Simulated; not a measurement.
# EuBi2Mg2, PBEsol: a self-consistent calculation at fixed positions

Program: an electronic-structure code (development build), plane waves with its own PAW datasets. The cell matches entry 4326719 of the Crystallography Open Database, at 0.987 times its volume per atom.

## Input

Lengths are in Å, energies in eV and positions fractional. Keys for the starting density, mixing and convergence are left out.

```yaml
crystal:
  lattice:
    - [4.750689, 0.0, 0.0]
    - [-2.375344, 4.11422, 0.0]
    - [0.0, 0.0, 7.802157]
  atoms:
    - { symbol: Eu, position: [0.0, 0.0, 0.0] }
    - { symbol: Bi, position: [0.6667, 0.3333, 0.24992] }
    - { symbol: Bi, position: [0.3333, 0.6667, 0.75008] }
    - { symbol: Mg, position: [0.6667, 0.3333, 0.6276] }
    - { symbol: Mg, position: [0.3333, 0.6667, 0.3724] }
kpoints:
  mp_grid: { grid: [5, 5, 3], shift: [0.0, 0.0, 0.5] }
magnetization:
  spin_polarized: false
scf:
  occupations: { method: fermi_dirac }
  lower_state_search: "off"
hamiltonian:
  pseudopotentials: { kind: paw }
  xc: pbesol
basis:
  ecutwfc: 420
```

## Result

- Free energy: -36968.5927 eV per cell, -7393.7185 eV per atom (its zero depends on the PAW datasets)
- Energy extrapolated to zero smearing: -36968.1109 eV per cell
- Valence electrons: 67
- k-points at the start of the run: 24
- Spin: not polarised

Electrons near each atom are the smooth valence density's integral over a sphere (radii in Å: Eu 1.40, Bi 1.40, Mg 1.40). The spheres may overlap, only waves up to 11 Å⁻¹ are summed, and the values aren't ionic charges.

| Atom | Electrons |
|---|---|
| Eu 1 | 14.71 |
| Bi 2 | 13.05 |
| Bi 3 | 13.05 |
| Mg 4 | 8.87 |
| Mg 5 | 8.87 |

Long-wave Fourier components of the smooth valence density, as its integral over the cell times exp(-iG·r), in electrons:

| h k l | d, Å | Re | Im |
|---|---|---|---|
| 0 0 1 | 7.802 | 2.37 | 0.00 |
| 0 1 0 | 4.114 | -6.36 | 0.00 |
| 1 0 0 | 4.114 | -6.36 | 0.00 |
| 1 -1 0 | 4.114 | -6.39 | 0.00 |
| 0 0 2 | 3.901 | -9.01 | 0.00 |
| 0 1 1 | 3.639 | 9.42 | 0.00 |
| 0 1 -1 | 3.639 | 23.5 | 0.00 |
| 1 0 1 | 3.639 | 23.5 | 0.00 |
| 1 0 -1 | 3.639 | 9.42 | 0.00 |
| 1 -1 1 | 3.639 | 9.44 | 0.00 |
| 1 -1 -1 | 3.639 | 23.5 | 0.00 |
| 0 1 2 | 2.831 | 4.90 | 0.00 |
| 0 1 -2 | 2.831 | 28.7 | 0.00 |
| 1 0 2 | 2.831 | 28.7 | 0.00 |

This state isn't known to be the ground state.
